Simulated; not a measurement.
# Sn2TmFe2, a composed functional: a self-consistent calculation at fixed positions

Program: an electronic-structure code (development build), plane waves with its own PAW datasets. The cell is a known structure type with other elements put in, at an estimated volume. It was generated, and needn't be a real material.

## Input

Lengths are in Å, energies in eV and positions fractional. Keys for the starting density, mixing and convergence are left out.

```yaml
crystal:
  lattice:
    - [0.0, 4.127308, 0.0]
    - [4.127308, 0.0, 0.0]
    - [2.063654, 2.063654, -5.470592]
  atoms:
    - { symbol: Sn, position: [0.375, 0.375, 0.25] }
    - { symbol: Sn, position: [0.625, 0.625, 0.75] }
    - { symbol: Tm, position: [0.0, 0.0, 0.0] }
    - { symbol: Fe, position: [0.75, 0.25, 0.5] }
    - { symbol: Fe, position: [0.25, 0.75, 0.5] }
kpoints:
  mp_grid: { grid: [3, 3, 2], shift: [0, 0, 0] }
magnetization:
  spin_polarized: false
scf:
  occupations: { method: methfessel_paxton, width: 0.0175 }
hamiltonian:
  pseudopotentials: { kind: paw }
  xc: { preset: r2scan0, exx: 0.073 }
basis:
  ecutwfc: 500
```

## Result

The hybrid ran on the mesh above. Its free energy and density were then corrected to a 5×5×4 mesh, by adding the change that an r2SCAN run showed between the two meshes.

- Free energy: -33965.0468 eV per cell, -6793.0094 eV per atom (its zero depends on the PAW datasets)
- Valence electrons: 83
- Spin: not polarised

Electrons near each atom are the smooth valence density's integral over a sphere (radii in Å: Sn 1.40, Tm 1.40, Fe 1.40). The spheres may overlap, only waves up to 11 Å⁻¹ are summed, and the values aren't ionic charges.

| Atom | Electrons |
|---|---|
| Sn 1 | 12.74 |
| Sn 2 | 12.74 |
| Tm 3 | 20.78 |
| Fe 4 | 15.87 |
| Fe 5 | 15.87 |

Long-wave Fourier components of the smooth valence density, as its integral over the cell times exp(-iG·r), in electrons:

| h k l | d, Å | Re | Im |
|---|---|---|---|
| 0 0 1 | 5.471 | -8.86 | 0.00 |
| 0 1 0 | 3.862 | 3.91 | 0.00 |
| 0 1 1 | 3.862 | 3.91 | 0.00 |
| 1 0 0 | 3.862 | 3.91 | 0.00 |
| 1 0 1 | 3.862 | 3.91 | 0.00 |
| 1 1 1 | 2.918 | 8.87 | 0.00 |
| 1 -1 0 | 2.918 | 8.94 | 0.00 |
| 0 0 2 | 2.735 | 21.4 | 0.00 |
| 0 1 2 | 2.733 | 25.5 | 0.00 |
| 0 1 -1 | 2.733 | 25.5 | 0.00 |
| 1 0 2 | 2.733 | 25.5 | 0.00 |
| 1 0 -1 | 2.733 | 25.5 | 0.00 |
| 1 1 0 | 2.575 | 35.2 | 0.00 |
| 1 1 2 | 2.575 | 35.1 | 0.00 |

This state isn't known to be the ground state.
